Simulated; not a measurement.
# NiHf, r2SCAN: a self-consistent calculation at fixed positions

Program: an electronic-structure code (development build), plane waves with its own PAW datasets. The cell is a known structure type with other elements put in, at an estimated volume. It was generated, and needn't be a real material.

## Input

Lengths are in Å, energies in eV and positions fractional. Keys for the starting density, mixing and convergence are left out.

```yaml
crystal:
  lattice:
    - [3.317152, 0.0, 0.0]
    - [0.0, 3.317152, 0.0]
    - [0.0, 0.0, 3.317152]
  atoms:
    - { symbol: Ni, position: [0.0, 0.0, 0.0] }
    - { symbol: Hf, position: [0.5, 0.5, 0.5] }
kpoints:
  mp_grid: { grid: [5, 5, 5], shift: [0.0, 0.0, 0.0] }
magnetization:
  spin_polarized: false
scf:
  occupations: { method: fermi_dirac }
  lower_state_search: "off"
hamiltonian:
  pseudopotentials: { kind: paw }
  xc: r2scan
basis:
  ecutwfc: 500
```

## Result

- Free energy: -21578.8713 eV per cell, -10789.4357 eV per atom (its zero depends on the PAW datasets)
- Energy extrapolated to zero smearing: -21578.8449 eV per cell
- Valence electrons: 44
- k-points at the start of the run: 10
- Spin: not polarised

Electrons near each atom are the smooth valence density's integral over a sphere (radii in Å: Ni 1.38, Hf 1.40). The spheres may overlap, only waves up to 11 Å⁻¹ are summed, and the values aren't ionic charges.

| Atom | Electrons |
|---|---|
| Ni 1 | 17.55 |
| Hf 2 | 23.70 |

Long-wave Fourier components of the smooth valence density, as the integral over the cell of the density times exp(-iG·r), in electrons:

| h k l | d, Å | Re | Im |
|---|---|---|---|
| 0 0 1 | 3.317 | -4.11 | 0.00 |
| 0 1 0 | 3.317 | -4.11 | 0.00 |
| 1 0 0 | 3.317 | -4.11 | 0.00 |
| 0 1 1 | 2.346 | 26.1 | 0.00 |
| 0 1 -1 | 2.346 | 26.1 | 0.00 |
| 1 0 1 | 2.346 | 26.1 | 0.00 |
| 1 0 -1 | 2.346 | 26.1 | 0.00 |
| 1 1 0 | 2.346 | 26.1 | 0.00 |
| 1 -1 0 | 2.346 | 26.1 | 0.00 |
| 1 1 1 | 1.915 | -1.58 | 0.00 |
| 1 1 -1 | 1.915 | -1.58 | 0.00 |
| 1 -1 1 | 1.915 | -1.58 | 0.00 |
| 1 -1 -1 | 1.915 | -1.58 | 0.00 |
| 0 0 2 | 1.659 | 18.2 | 0.00 |

This state isn't known to be the ground state. Spin polarisation was switched off, and a magnetic state may lie much lower.
